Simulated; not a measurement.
# In2O6La2, a composed functional: a self-consistent calculation at fixed positions

Program: an electronic-structure code (development build), plane waves with its own PAW datasets. The cell is a known structure type with other elements put in, at an estimated volume. It was generated, and needn't be a real material.

## Input

Lengths are in Å, energies in eV and positions fractional. Keys for the starting density, mixing and convergence are left out.

```yaml
crystal:
  lattice:
    - [2.878762, 1.662057, 4.650975]
    - [-2.878762, 1.662057, 4.650975]
    - [0.0, -3.324103, 4.650975]
  atoms:
    - { symbol: In, position: [0.0, 0.0, 0.0] }
    - { symbol: In, position: [0.5, 0.5, 0.5] }
    - { symbol: O, position: [0.8048, 0.6952, 0.25] }
    - { symbol: O, position: [0.25, 0.8048, 0.6952] }
    - { symbol: O, position: [0.6952, 0.25, 0.8048] }
    - { symbol: O, position: [0.1952, 0.3048, 0.75] }
    - { symbol: O, position: [0.75, 0.1952, 0.3048] }
    - { symbol: O, position: [0.3048, 0.75, 0.1952] }
    - { symbol: La, position: [0.25, 0.25, 0.25] }
    - { symbol: La, position: [0.75, 0.75, 0.75] }
kpoints:
  mp_grid: { grid: [4, 4, 4], shift: [0.5, 0.5, 0.5] }
magnetization:
  spin_polarized: false
scf:
  occupations: { method: fermi_dirac }
  lower_state_search: "off"
hamiltonian:
  pseudopotentials: { kind: paw }
  xc: { exchange: slater, correlation: pbe }
basis:
  ecutwfc: 420
```

## Result

- Free energy: -26119.8729 eV per cell, -2611.9873 eV per atom (its zero depends on the PAW datasets)
- Energy extrapolated to zero smearing: -26119.8729 eV per cell
- Valence electrons: 84
- k-points at the start of the run: 10
- Spin: not polarised

Electrons near each atom are the smooth valence density's integral over a sphere (radii in Å: In 1.40, O 0.95, La 1.40). The spheres may overlap, only waves up to 11 Å⁻¹ are summed, and the values aren't ionic charges.

| Atom | Electrons |
|---|---|
| In 1 | 12.30 |
| In 2 | 12.30 |
| O 3 | 5.65 |
| O 4 | 5.65 |
| O 5 | 5.65 |
| O 6 | 5.65 |
| O 7 | 5.65 |
| O 8 | 5.65 |
| La 9 | 8.05 |
| La 10 | 8.05 |

Long-wave Fourier components of the smooth valence density, as the integral over the cell of the density times exp(-iG·r), in electrons:

| h k l | d, Å | Re | Im |
|---|---|---|---|
| 1 1 0 | 4.057 | 15.8 | 0.00 |
| 0 1 1 | 4.057 | 15.8 | 0.00 |
| 1 0 1 | 4.057 | 15.8 | 0.00 |
| 0 1 -1 | 2.879 | 12.2 | 0.00 |
| 1 0 -1 | 2.879 | 12.2 | 0.00 |
| 1 -1 0 | 2.879 | 12.2 | 0.00 |
| 1 1 2 | 2.858 | 14.1 | 0.00 |
| 1 2 1 | 2.858 | 14.1 | 0.00 |
| 2 1 1 | 2.858 | 14.1 | 0.00 |
| 0 1 2 | 2.448 | 10.0 | 0.00 |
| 1 0 2 | 2.448 | -10.0 | 0.00 |
| 0 2 1 | 2.448 | -10.0 | 0.00 |
| 1 2 0 | 2.448 | 10.0 | 0.00 |
| 2 0 1 | 2.448 | 10.0 | 0.00 |

This state isn't known to be the ground state.
